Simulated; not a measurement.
# ScHf3, a composed functional: a self-consistent calculation at fixed positions

Program: an electronic-structure code (development build), plane waves with its own PAW datasets. The cell is a crystal's, with a point defect. It was generated, and needn't be a real material.

## Input

Lengths are in Å, energies in eV and positions fractional. Keys for the starting density, mixing and convergence are left out.

```yaml
crystal:
  lattice:
    - [4.796158, 2.767674, 0.104387]
    - [-1.619806, 2.804196, 0.073325]
    - [0.024542, 0.147967, 5.072105]
  atoms:
    - { symbol: Sc, position: [0.223283, 0.477393, 0.276559] }
    - { symbol: Hf, position: [0.668466, 0.985218, 0.285702] }
    - { symbol: Hf, position: [0.34484, 0.049007, 0.693951] }
    - { symbol: Hf, position: [0.857496, 0.524931, 0.753276] }
kpoints:
  mp_grid: { grid: [3, 6, 4], shift: [0.0, 0.0, 0.5] }
magnetization:
  spin_polarized: false
scf:
  occupations: { method: fermi_dirac }
  lower_state_search: "off"
hamiltonian:
  pseudopotentials: { kind: paw }
  xc: { exchange: slater, correlation: pbe }
basis:
  ecutwfc: 420
```

## Result

- Free energy: -48245.1213 eV per cell, -12061.2803 eV per atom (its zero depends on the PAW datasets)
- Energy extrapolated to zero smearing: -48245.0573 eV per cell
- Valence electrons: 89
- k-points at the start of the run: 36
- Spin: not polarised

Electrons near each atom are the smooth valence density's integral over a sphere (radii in Å: Sc 1.40, Hf 1.40). The spheres may overlap, only waves up to 11 Å⁻¹ are summed, and the values aren't ionic charges.

| Atom | Electrons |
|---|---|
| Sc 1 | 9.75 |
| Hf 2 | 24.07 |
| Hf 3 | 24.13 |
| Hf 4 | 23.91 |

Long-wave Fourier components of the smooth valence density, as its integral over the cell times exp(-iG·r), in electrons:

| h k l | d, Å | Re | Im |
|---|---|---|---|
| 1 0 0 | 5.535 | -8.19 | 9.71 |
| 0 0 1 | 5.066 | -13.7 | 12.7 |
| 1 0 1 | 3.809 | 15.6 | 13.6 |
| 1 0 -1 | 3.668 | -3.38 | -6.69 |
| 0 1 0 | 3.236 | 10.9 | -1.95 |
| 1 -1 0 | 2.796 | -19.8 | -9.15 |
| 1 1 0 | 2.791 | -36.4 | -2.08 |
| 0 1 1 | 2.785 | -5.67 | -10.2 |
| 2 0 0 | 2.767 | -23.7 | 15.3 |
| 0 1 -1 | 2.672 | -10.9 | 13.0 |
| 0 0 2 | 2.533 | -45.7 | -0.88 |
| 1 1 1 | 2.507 | 42.2 | -13.0 |
| 1 -1 -1 | 2.469 | -42.1 | 6.11 |
| 2 0 1 | 2.468 | -37.3 | 2.55 |

This state isn't known to be the ground state.
